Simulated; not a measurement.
# S4Cu2Sc2, r2SCAN +U: a self-consistent calculation at fixed positions

Program: an electronic-structure code (development build), plane waves with its own PAW datasets. The cell matches entry 1527295 of the Crystallography Open Database, at 0.986 times its volume per atom.

## Input

Lengths are in Å, energies in eV and positions fractional. Keys for the starting density, mixing and convergence are left out.

```yaml
crystal:
  lattice:
    - [7.43026651, 0.0, 0.0]
    - [-1.85756663, 3.21739715, 0.0]
    - [0.0, 0.0, 6.0683263]
  atoms:
    - { symbol: S, position: [0.16665, 0.6667, 0.776] }
    - { symbol: S, position: [0.66665, 0.6667, 0.776] }
    - { symbol: S, position: [0.33335, 0.3333, 0.2542] }
    - { symbol: S, position: [0.83335, 0.3333, 0.2542] }
    - { symbol: Cu, position: [0.16665, 0.6667, 0.4126] }
    - { symbol: Cu, position: [0.66665, 0.6667, 0.4126] }
    - { symbol: Sc, position: [0.0, 0.0, 0.0] }
    - { symbol: Sc, position: [0.5, 0.0, 0.0] }
kpoints:
  mp_grid: { grid: [3, 6, 3], shift: [0.5, 0.0, 0.5] }
magnetization:
  spin_polarized: true
scf:
  occupations: { method: cold, width: 0.018 }
hamiltonian:
  pseudopotentials: { kind: paw }
  xc: r2scan
  hubbard:
    projectors: all-electron-ortho-atomic
    sites: [{ species: Cu, l: d, u_eff: 2.2 }]
basis:
  ecutwfc: 500
```

## Result

- Free energy: -21178.4424 eV per cell, -2647.3053 eV per atom (its zero depends on the PAW datasets)
- Energy extrapolated to zero smearing: -21178.4424 eV per cell
- Valence electrons: 84
- k-points at the start of the run: 28
- Spin: collinear, with every site's spin moment under 0.01 μB

Electrons near each atom are the smooth valence density's integral over a sphere (radii in Å: S 1.32, Cu 1.40, Sc 1.40). The spheres may overlap, only waves up to 11 Å⁻¹ are summed, and the values aren't ionic charges.

| Atom | Electrons |
|---|---|
| S 1 | 5.54 |
| S 2 | 5.54 |
| S 3 | 5.56 |
| S 4 | 5.56 |
| Cu 5 | 18.78 |
| Cu 6 | 18.78 |
| Sc 7 | 9.56 |
| Sc 8 | 9.56 |

Long-wave Fourier components of the smooth valence density, as its integral over the cell times exp(-iG·r), in electrons:

| h k l | d, Å | Re | Im |
|---|---|---|---|
| 0 0 1 | 6.068 | -10.3 | -18.4 |
| 2 -1 0 | 3.217 | -7.81 | 26.0 |
| 2 0 0 | 3.217 | -7.79 | -26.0 |
| 0 1 0 | 3.217 | -7.79 | 26.0 |
| 0 0 2 | 3.034 | 15.5 | 28.2 |
| 2 -1 1 | 2.843 | 28.3 | -12.8 |
| 2 -1 -1 | 2.843 | 19.1 | -27.7 |
| 2 0 1 | 2.843 | 19.1 | 27.7 |
| 2 0 -1 | 2.843 | 28.3 | 12.8 |
| 0 1 1 | 2.843 | 28.3 | -12.8 |
| 0 1 -1 | 2.843 | 19.1 | -27.7 |
| 2 -1 2 | 2.207 | -13.8 | -1.60 |
| 2 -1 -2 | 2.207 | 25.8 | 21.3 |
| 2 0 2 | 2.207 | 25.8 | -21.2 |

This state isn't known to be the ground state.
